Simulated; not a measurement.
# FeO3Sr, a composed functional: a self-consistent calculation at fixed positions

Program: an electronic-structure code (development build), plane waves with its own PAW datasets. The cell is a known structure type with other elements put in, then strained and with its atoms displaced. It was generated, and needn't be a real material.

## Input

Lengths are in Å, energies in eV and positions fractional. Keys for the starting density, mixing and convergence are left out.

```yaml
crystal:
  lattice:
    - [3.90725, 0.036983, 0.010989]
    - [0.036983, 3.984203, -0.002766]
    - [0.010989, -0.002766, 3.984789]
  atoms:
    - { symbol: Fe, position: [0.479374, 0.487099, 0.48917], spin: 4.0 }
    - { symbol: O, position: [0.492332, 0.525776, 0.007423] }
    - { symbol: O, position: [0.97828, 0.488851, 0.494081] }
    - { symbol: O, position: [0.487944, 0.991144, 0.495579] }
    - { symbol: Sr, position: [0.021921, 0.981609, 0.998913] }
kpoints:
  mp_grid: { grid: [3, 3, 3], shift: [0, 0, 0] }
magnetization:
  spin_polarized: true
scf:
  occupations: { method: fermi_dirac }
hamiltonian:
  pseudopotentials: { kind: paw }
  xc:
    exchange: pbe
    correlation: pbe
    exx: { coeff: 0.242, omega: 0.297 }
basis:
  ecutwfc: 420
```

## Result

The hybrid ran on the mesh above. Its free energy and density were then corrected to a 5×5×5 mesh, by adding the change that a PBE run showed between the two meshes.

- Free energy: -9729.6966 eV per cell, -1945.9393 eV per atom (its zero depends on the PAW datasets)
- Valence electrons: 44
- k-points at the start of the run: 14
- Spin: collinear
- Total spin moment of the cell: about 4.0 μB

Electrons near each atom are the smooth valence density's integral over a sphere (radii in Å: Fe 1.40, O 0.95, Sr 1.40). The spheres may overlap, only waves up to 11 Å⁻¹ are summed, and the values aren't ionic charges. The spin moments are the program's own, from other spheres that don't overlap.

| Atom | Electrons | Spin moment, μB |
|---|---|---|
| Fe 1 | 15.99 | 3.59 |
| O 2 | 5.66 | 0.02 |
| O 3 | 5.67 | 0.04 |
| O 4 | 5.66 | 0.01 |
| Sr 5 | 8.01 | 0.00 |

Long-wave Fourier components of the smooth valence density, as the integral over the cell of the density times exp(-iG·r), in electrons:

| h k l | d, Å | Re | Im |
|---|---|---|---|
| 0 0 1 | 3.985 | -11.6 | -1.41 |
| 0 1 0 | 3.984 | -11.6 | 0.45 |
| 1 0 0 | 3.907 | -11.6 | -2.39 |
| 0 1 -1 | 2.819 | 10.6 | 1.13 |
| 1 1 0 | 2.816 | 10.5 | 0.20 |
| 0 1 1 | 2.815 | 10.5 | 3.13 |
| 1 0 1 | 2.797 | 10.3 | 1.24 |
| 1 0 -1 | 2.782 | 10.5 | -0.59 |
| 1 -1 0 | 2.764 | 10.2 | -0.02 |
| 1 1 1 | 2.303 | 4.76 | -1.77 |
| 1 1 -1 | 2.296 | 4.58 | -0.68 |
| 1 -1 1 | 2.276 | 4.36 | -0.71 |
| 1 -1 -1 | 2.266 | 4.19 | 0.39 |
| 0 0 2 | 1.992 | 19.4 | 1.25 |

This state isn't known to be the ground state. The atoms' spin moments are those before the correction to the finer mesh. A hybrid can settle in a wrong state on a partly filled d or f shell, so these values are doubtful.
